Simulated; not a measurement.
# P2Tl2O8, r2SCAN: a self-consistent calculation at fixed positions

Program: an electronic-structure code (development build), plane waves with its own PAW datasets. The cell is a known structure type with other elements put in, at an estimated volume, with no exact symmetry. It was generated, and needn't be a real material.

## Input

Lengths are in Å, energies in eV and positions fractional. Keys for the starting density, mixing and convergence are left out.

```yaml
crystal:
  lattice:
    - [2.54731342, 3.86438293, -0.01689174]
    - [2.65421059, -3.93638175, -0.01697067]
    - [0.04438263, -6.906e-05, -6.81557385]
  atoms:
    - { symbol: P, position: [0.355411, 0.626295, 0.747775] }
    - { symbol: P, position: [0.649883, 0.357543, 0.24001] }
    - { symbol: Tl, position: [0.023554, 0.002997, 0.994999] }
    - { symbol: Tl, position: [0.999091, 0.986948, 0.499587] }
    - { symbol: O, position: [0.703633, 0.768388, 0.733793] }
    - { symbol: O, position: [0.302775, 0.239623, 0.242371] }
    - { symbol: O, position: [0.764171, 0.704579, 0.26085] }
    - { symbol: O, position: [0.22469, 0.283807, 0.746391] }
    - { symbol: O, position: [0.244787, 0.765839, 0.931566] }
    - { symbol: O, position: [0.749775, 0.241698, 0.428695] }
    - { symbol: O, position: [0.758164, 0.237066, 0.064733] }
    - { symbol: O, position: [0.252083, 0.767919, 0.572414] }
kpoints:
  mp_grid: { grid: [4, 4, 3], shift: [0.5, 0.5, 0.0] }
magnetization:
  spin_polarized: false
scf:
  occupations: { method: fermi_dirac }
  lower_state_search: "off"
hamiltonian:
  pseudopotentials: { kind: paw }
  xc: r2scan
basis:
  ecutwfc: 500
```

## Result

- Free energy: -28981.2961 eV per cell, -2415.1080 eV per atom (its zero depends on the PAW datasets)
- Energy extrapolated to zero smearing: -28981.2961 eV per cell
- Valence electrons: 84
- k-points at the start of the run: 24
- Spin: not polarised

Electrons near each atom are the smooth valence density's integral over a sphere (radii in Å: P 1.39, Tl 1.40, O 0.95). The spheres may overlap, only waves up to 11 Å⁻¹ are summed, and the values aren't ionic charges.

| Atom | Electrons |
|---|---|
| P 1 | 9.98 |
| P 2 | 10.38 |
| Tl 3 | 11.83 |
| Tl 4 | 11.78 |
| O 5 | 6.05 |
| O 6 | 6.04 |
| O 7 | 5.98 |
| O 8 | 6.03 |
| O 9 | 6.02 |
| O 10 | 5.98 |
| O 11 | 6.03 |
| O 12 | 6.04 |

Long-wave Fourier components of the smooth valence density, as the integral over the cell of the density times exp(-iG·r), in electrons:

| h k l | d, Å | Re | Im |
|---|---|---|---|
| 0 0 1 | 6.815 | -0.55 | 0.42 |
| 0 1 0 | 4.382 | 14.9 | 0.26 |
| 1 0 0 | 4.272 | 13.2 | -1.08 |
| 1 -1 0 | 3.899 | 14.4 | -1.91 |
| 0 1 1 | 3.704 | -11.8 | -1.05 |
| 0 1 -1 | 3.668 | 12.0 | -2.79 |
| 1 0 1 | 3.638 | 12.5 | -1.36 |
| 1 0 -1 | 3.602 | -11.8 | -2.68 |
| 0 0 2 | 3.408 | 4.84 | -0.68 |
| 1 -1 1 | 3.385 | -10.8 | -0.24 |
| 1 -1 -1 | 3.384 | 9.24 | -0.81 |
| 0 1 2 | 2.704 | 16.1 | 0.60 |
| 1 0 2 | 2.678 | 14.7 | 0.24 |
| 0 1 -2 | 2.676 | 15.9 | 0.29 |

This state isn't known to be the ground state.
